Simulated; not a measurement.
# Sn4Nb10Si2, r2SCAN: a self-consistent calculation at fixed positions

Program: an electronic-structure code (development build), plane waves with its own PAW datasets. The cell matches entry 1528586 of the Crystallography Open Database, at 1.039 times its volume per atom.

## Input

Lengths are in Å, energies in eV and positions fractional. Keys for the starting density, mixing and convergence are left out.

```yaml
crystal:
  lattice:
    - [0.0, 0.0, 5.203568]
    - [5.337759, -5.337759, 2.601784]
    - [5.337759, 5.337759, -2.601784]
  atoms:
    - { symbol: Sn, position: [0.6683, 0.5, 0.8366] }
    - { symbol: Sn, position: [0.1683, 0.1634, 0.5] }
    - { symbol: Sn, position: [0.3317, 0.5, 0.1634] }
    - { symbol: Sn, position: [0.8317, 0.8366, 0.5] }
    - { symbol: Nb, position: [0.21346, 0.85692, 0.28384] }
    - { symbol: Nb, position: [0.07038, 0.71616, 0.85692] }
    - { symbol: Nb, position: [0.78654, 0.14308, 0.71616] }
    - { symbol: Nb, position: [0.92962, 0.28384, 0.14308] }
    - { symbol: Nb, position: [0.28654, 0.28384, 0.85692] }
    - { symbol: Nb, position: [0.42962, 0.85692, 0.71616] }
    - { symbol: Nb, position: [0.71346, 0.71616, 0.14308] }
    - { symbol: Nb, position: [0.57038, 0.14308, 0.28384] }
    - { symbol: Nb, position: [0.75, 0.5, 0.5] }
    - { symbol: Nb, position: [0.25, 0.5, 0.5] }
    - { symbol: Si, position: [0.25, 0.0, 0.0] }
    - { symbol: Si, position: [0.75, 0.0, 0.0] }
kpoints:
  mp_grid: { grid: [4, 3, 3], shift: [0.5, 0.5, 0.5] }
magnetization:
  spin_polarized: false
scf:
  occupations: { method: cold, width: 0.044 }
  lower_state_search: "off"
hamiltonian:
  pseudopotentials: { kind: paw }
  xc: r2scan
basis:
  ecutwfc: 500
```

## Result

- Free energy: -71075.1670 eV per cell, -4442.1979 eV per atom (its zero depends on the PAW datasets)
- Energy extrapolated to zero smearing: -71075.1663 eV per cell
- Valence electrons: 194
- k-points at the start of the run: 12
- Spin: not polarised

Electrons near each atom are the smooth valence density's integral over a sphere (radii in Å: Sn 1.40, Nb 1.40, Si 1.40). The spheres may overlap, only waves up to 11 Å⁻¹ are summed, and the values aren't ionic charges.

| Atom | Electrons |
|---|---|
| Sn 1 | 12.62 |
| Sn 2 | 12.62 |
| Sn 3 | 12.62 |
| Sn 4 | 12.62 |
| Nb 5 | 11.27 |
| Nb 6 | 11.27 |
| Nb 7 | 11.27 |
| Nb 8 | 11.27 |
| Nb 9 | 11.27 |
| Nb 10 | 11.27 |
| Nb 11 | 11.27 |
| Nb 12 | 11.27 |
| Nb 13 | 11.45 |
| Nb 14 | 11.45 |
| Si 15 | 3.73 |
| Si 16 | 3.73 |

Long-wave Fourier components of the smooth valence density, as its integral over the cell times exp(-iG·r), in electrons:

| h k l | d, Å | Re | Im |
|---|---|---|---|
| 0 0 1 | 7.549 | -9.75 | 0.00 |
| 0 1 0 | 7.549 | -9.75 | 0.00 |
| 0 1 1 | 5.338 | -8.49 | 0.00 |
| 0 1 -1 | 5.338 | -8.50 | 0.00 |
| 0 0 2 | 3.774 | -7.52 | 0.00 |
| 0 2 0 | 3.774 | -7.52 | 0.00 |
| 1 0 1 | 3.518 | -9.74 | 0.00 |
| 1 0 -2 | 3.518 | 9.75 | 0.00 |
| 1 1 1 | 3.518 | 9.74 | 0.00 |
| 1 1 -2 | 3.518 | -9.75 | 0.00 |
| 1 2 0 | 3.518 | -9.75 | 0.00 |
| 1 2 -1 | 3.518 | 9.75 | 0.00 |
| 1 -1 0 | 3.518 | 9.74 | 0.00 |
| 1 -1 -1 | 3.518 | -9.74 | 0.00 |

This state isn't known to be the ground state.
